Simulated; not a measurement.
# Au6Sn6K2, PBE: a self-consistent calculation at fixed positions

Program: an electronic-structure code (development build), plane waves with its own PAW datasets. The cell is strained, with displaced atoms. It was generated, and needn't be a real material.

## Input

Lengths are in Å, energies in eV and positions fractional. Keys for the starting density, mixing and convergence are left out.

```yaml
crystal:
  lattice:
    - [4.707569, 0.080973, 0.087487]
    - [0.13304, 7.73045, 0.088565]
    - [0.173992, 0.107204, 8.802345]
  atoms:
    - { symbol: Au, position: [0.242785, 0.273764, 0.064757] }
    - { symbol: Au, position: [0.760438, 0.752182, 0.933705] }
    - { symbol: Au, position: [0.274191, 0.519041, 0.590127] }
    - { symbol: Au, position: [0.200248, 0.953516, 0.564119] }
    - { symbol: Au, position: [0.740848, 0.444475, 0.40818] }
    - { symbol: Au, position: [0.761003, 0.052216, 0.42525] }
    - { symbol: Sn, position: [0.199292, 0.243576, 0.394304] }
    - { symbol: Sn, position: [0.781645, 0.756197, 0.608919] }
    - { symbol: Sn, position: [0.228478, 0.575196, 0.873087] }
    - { symbol: Sn, position: [0.251483, 0.954034, 0.886508] }
    - { symbol: Sn, position: [0.756088, 0.43573, 0.103452] }
    - { symbol: Sn, position: [0.782544, 0.037557, 0.118585] }
    - { symbol: K, position: [0.205871, 0.743032, 0.280009] }
    - { symbol: K, position: [0.76946, 0.250904, 0.745152] }
kpoints:
  mp_grid: { grid: [4, 3, 2], shift: [0.0, 0.5, 0.5] }
magnetization:
  spin_polarized: false
scf:
  occupations: { method: fermi_dirac }
  lower_state_search: "off"
hamiltonian:
  pseudopotentials: { kind: paw }
  xc: pbe
basis:
  ecutwfc: 420
```

## Result

- Free energy: -118118.2890 eV per cell, -8437.0206 eV per atom (its zero depends on the PAW datasets)
- Energy extrapolated to zero smearing: -118118.2130 eV per cell
- Valence electrons: 216
- k-points at the start of the run: 12
- Spin: not polarised

Electrons near each atom are the smooth valence density's integral over a sphere (radii in Å: Au 1.40, Sn 1.40, K 1.40). The spheres may overlap, only waves up to 11 Å⁻¹ are summed, and the values aren't ionic charges.

| Atom | Electrons |
|---|---|
| Au 1 | 17.97 |
| Au 2 | 18.02 |
| Au 3 | 17.97 |
| Au 4 | 18.08 |
| Au 5 | 17.96 |
| Au 6 | 18.08 |
| Sn 7 | 12.41 |
| Sn 8 | 12.30 |
| Sn 9 | 12.42 |
| Sn 10 | 12.29 |
| Sn 11 | 12.37 |
| Sn 12 | 12.29 |
| K 13 | 7.91 |
| K 14 | 7.90 |

Long-wave Fourier components of the smooth valence density, as its integral over the cell times exp(-iG·r), in electrons:

| h k l | d, Å | Re | Im |
|---|---|---|---|
| 0 0 1 | 8.796 | -13.1 | 0.38 |
| 0 1 0 | 7.726 | -0.76 | -2.90 |
| 0 1 1 | 5.871 | -35.8 | 1.91 |
| 0 1 -1 | 5.740 | 28.9 | 4.28 |
| 1 0 0 | 4.703 | 16.5 | 1.24 |
| 0 0 2 | 4.398 | 48.9 | 3.84 |
| 1 0 1 | 4.214 | 15.8 | -0.46 |
| 1 0 -1 | 4.084 | -20.9 | 2.82 |
| 1 1 0 | 4.079 | 1.61 | 4.27 |
| 1 -1 0 | 3.958 | 15.3 | 2.17 |
| 0 2 0 | 3.863 | 17.7 | 8.94 |
| 0 1 2 | 3.860 | 0.19 | 0.89 |
| 0 1 -2 | 3.785 | 9.65 | -4.95 |
| 1 1 1 | 3.765 | -26.5 | -1.32 |

This state isn't known to be the ground state.
